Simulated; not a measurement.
# GeAg2S4Ba, a composed functional: a self-consistent calculation at fixed positions

Program: an electronic-structure code (development build), plane waves with its own PAW datasets. The cell is strained, with displaced atoms. It was generated, and needn't be a real material.

## Input

Lengths are in Å, energies in eV and positions fractional. Keys for the starting density, mixing and convergence are left out.

```yaml
crystal:
  lattice:
    - [-3.53419, 3.308093, 3.87172]
    - [3.432258, -3.413284, 3.874496]
    - [3.476331, 3.355425, -3.96131]
  atoms:
    - { symbol: Ge, position: [0.474807, 0.51686, 0.000865] }
    - { symbol: Ag, position: [0.73491, 0.256753, 0.536849] }
    - { symbol: Ag, position: [0.257685, 0.719689, 0.490372] }
    - { symbol: S, position: [0.520086, 0.519779, 0.343071] }
    - { symbol: S, position: [0.508789, 0.883245, 0.036856] }
    - { symbol: S, position: [0.170701, 0.175244, 0.661631] }
    - { symbol: S, position: [0.852746, 0.456996, 0.003818] }
    - { symbol: Ba, position: [0.022264, 0.013876, 0.029751] }
kpoints:
  mp_grid: { grid: [4, 4, 4], shift: [0.5, 0.5, 0.0] }
magnetization:
  spin_polarized: false
scf:
  occupations: { method: gaussian, width: 0.0595 }
  lower_state_search: "off"
hamiltonian:
  pseudopotentials: { kind: paw }
  xc: { exchange: r2scan, correlation: pbesol }
basis:
  ecutwfc: 500
```

## Result

- Free energy: -29148.6738 eV per cell, -3643.5842 eV per atom (its zero depends on the PAW datasets)
- Energy extrapolated to zero smearing: -29148.6738 eV per cell
- Valence electrons: 86
- k-points at the start of the run: 32
- Spin: not polarised

Electrons near each atom are the smooth valence density's integral over a sphere (radii in Å: Ge 1.40, Ag 1.40, S 1.32, Ba 1.40). The spheres may overlap, only waves up to 11 Å⁻¹ are summed, and the values aren't ionic charges.

| Atom | Electrons |
|---|---|
| Ge 1 | 13.87 |
| Ag 2 | 18.10 |
| Ag 3 | 18.03 |
| S 4 | 5.69 |
| S 5 | 5.52 |
| S 6 | 5.67 |
| S 7 | 5.48 |
| Ba 8 | 7.35 |

Long-wave Fourier components of the smooth valence density, as the integral over the cell of the density times exp(-iG·r), in electrons:

| h k l | d, Å | Re | Im |
|---|---|---|---|
| 1 0 -1 | 5.222 | -2.61 | -1.79 |
| 0 1 -1 | 5.119 | -10.7 | 0.36 |
| 0 1 0 | 5.088 | -12.6 | -1.31 |
| 1 0 0 | 4.982 | -11.8 | -2.34 |
| 1 -1 0 | 4.837 | -11.7 | 4.87 |
| 0 0 1 | 4.753 | -9.76 | 0.45 |
| 1 1 -1 | 3.871 | -19.2 | -4.34 |
| 1 -1 -1 | 3.453 | 31.5 | 3.77 |
| 1 -1 1 | 3.330 | 32.9 | -1.29 |
| 1 1 -2 | 3.058 | 36.1 | 0.02 |
| 0 2 -1 | 3.025 | 37.5 | 13.2 |
| 2 0 -1 | 3.020 | 36.5 | 13.9 |
| 1 1 0 | 2.948 | 35.6 | -4.61 |
| 2 -1 -1 | 2.879 | -14.4 | -10.7 |

This state isn't known to be the ground state.
